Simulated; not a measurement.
# BiSe, PBEsol with spin-orbit coupling: a self-consistent calculation at fixed positions

Program: an electronic-structure code (development build), plane waves with its own PAW datasets. The cell is a known structure type with other elements put in, at an estimated volume. It was generated, and needn't be a real material.

## Input

Lengths are in Å, energies in eV and positions fractional. Keys for the starting density, mixing and convergence are left out.

```yaml
crystal:
  lattice:
    - [0.0, 3.04954, 3.04954]
    - [3.04954, 0.0, 3.04954]
    - [3.04954, 3.04954, 0.0]
  atoms:
    - { symbol: Bi, position: [0.0, 0.0, 0.0] }
    - { symbol: Se, position: [0.5, 0.5, 0.5] }
kpoints:
  mp_grid: { grid: [5, 5, 5], shift: [0.0, 0.0, 0.0] }
magnetization:
  noncollinear: true
  spin_orbit: true
scf:
  occupations: { method: fermi_dirac }
hamiltonian:
  pseudopotentials: { kind: paw_fr }
  xc: pbesol
basis:
  ecutwfc: 420
```

## Result

- Free energy: -17707.6443 eV per cell, -8853.8222 eV per atom (its zero depends on the PAW datasets)
- Energy extrapolated to zero smearing: -17707.6119 eV per cell
- Valence electrons: 31
- k-points at the start of the run: 10
- Spin: spinor wavefunctions, with every site's spin moment under 0.01 μB

Electrons near each atom are the smooth valence density's integral over a sphere (radii in Å: Bi 1.40, Se 1.40). The spheres may overlap, only waves up to 11 Å⁻¹ are summed, and the values aren't ionic charges.

| Atom | Electrons |
|---|---|
| Bi 1 | 12.73 |
| Se 2 | 14.87 |

Long-wave Fourier components of the smooth valence density, as its integral over the cell times exp(-iG·r), in electrons:

| h k l | d, Å | Re | Im |
|---|---|---|---|
| 0 0 1 | 3.521 | -2.76 | 0.00 |
| 0 1 0 | 3.521 | -2.76 | 0.00 |
| 1 0 0 | 3.521 | -2.76 | 0.00 |
| 1 1 1 | 3.521 | -2.76 | 0.00 |
| 0 1 1 | 3.050 | 19.0 | 0.00 |
| 1 0 1 | 3.050 | 19.0 | 0.00 |
| 1 1 0 | 3.050 | 19.0 | 0.00 |
| 0 1 -1 | 2.156 | 13.4 | 0.00 |
| 1 0 -1 | 2.156 | 13.4 | 0.00 |
| 1 1 2 | 2.156 | 13.4 | 0.00 |
| 1 2 1 | 2.156 | 13.4 | 0.00 |
| 1 -1 0 | 2.156 | 13.4 | 0.00 |
| 2 1 1 | 2.156 | 13.4 | 0.00 |
| 0 1 2 | 1.839 | -3.38 | 0.00 |

This state isn't known to be the ground state.
